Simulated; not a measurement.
# DyGe2, a composed functional: a self-consistent calculation at fixed positions

Program: an electronic-structure code (development build), plane waves with its own PAW datasets. The cell is a known structure type with other elements put in, then strained and with its atoms displaced. It was generated, and needn't be a real material.

## Input

Lengths are in Å, energies in eV and positions fractional. Keys for the starting density, mixing and convergence are left out.

```yaml
crystal:
  lattice:
    - [3.871102, -0.03871, 0.042873]
    - [-1.969075, 3.407281, -0.058348]
    - [0.046343, -0.046072, 4.345354]
  atoms:
    - { symbol: Dy, position: [0.988889, 0.007529, 0.993581] }
    - { symbol: Ge, position: [0.316498, 0.676597, 0.506776] }
    - { symbol: Ge, position: [0.684234, 0.339714, 0.506559] }
kpoints:
  mp_grid: { grid: [5, 5, 4], shift: [0.5, 0.0, 0.5] }
magnetization:
  spin_polarized: false
scf:
  occupations: { method: fermi_dirac }
  lower_state_search: standard
hamiltonian:
  pseudopotentials: { kind: paw }
  xc: { exchange: r2scan, correlation: pbe }
basis:
  ecutwfc: 500
```

## Result

- Free energy: -19217.2450 eV per cell, -6405.7483 eV per atom (its zero depends on the PAW datasets)
- Energy extrapolated to zero smearing: -19217.1190 eV per cell
- Valence electrons: 48
- k-points at the start of the run: 50
- Spin: not polarised

Electrons near each atom are the smooth valence density's integral over a sphere (radii in Å: Dy 1.40, Ge 1.40). The spheres may overlap, only waves up to 11 Å⁻¹ are summed, and the values aren't ionic charges.

| Atom | Electrons |
|---|---|
| Dy 1 | 17.95 |
| Ge 2 | 13.65 |
| Ge 3 | 13.65 |

Long-wave Fourier components of the smooth valence density, as its integral over the cell times exp(-iG·r), in electrons:

| h k l | d, Å | Re | Im |
|---|---|---|---|
| 0 0 1 | 4.344 | -7.36 | 1.60 |
| 1 -1 0 | 3.389 | 1.14 | 1.00 |
| 0 1 0 | 3.387 | 3.48 | -0.12 |
| 1 0 0 | 3.332 | 5.15 | 0.97 |
| 1 -1 1 | 2.711 | 22.5 | 1.92 |
| 0 1 -1 | 2.699 | 20.5 | -1.11 |
| 1 0 1 | 2.654 | 18.7 | 0.94 |
| 0 1 1 | 2.644 | 20.2 | -0.89 |
| 1 -1 -1 | 2.635 | 22.1 | 1.85 |
| 1 0 -1 | 2.634 | 18.6 | 0.62 |
| 0 0 2 | 2.172 | 24.9 | -0.53 |
| 1 -2 0 | 1.967 | 22.6 | 2.82 |
| 2 -1 0 | 1.935 | 22.0 | 2.19 |
| 1 1 0 | 1.934 | 22.4 | -0.57 |

This state isn't known to be the ground state.
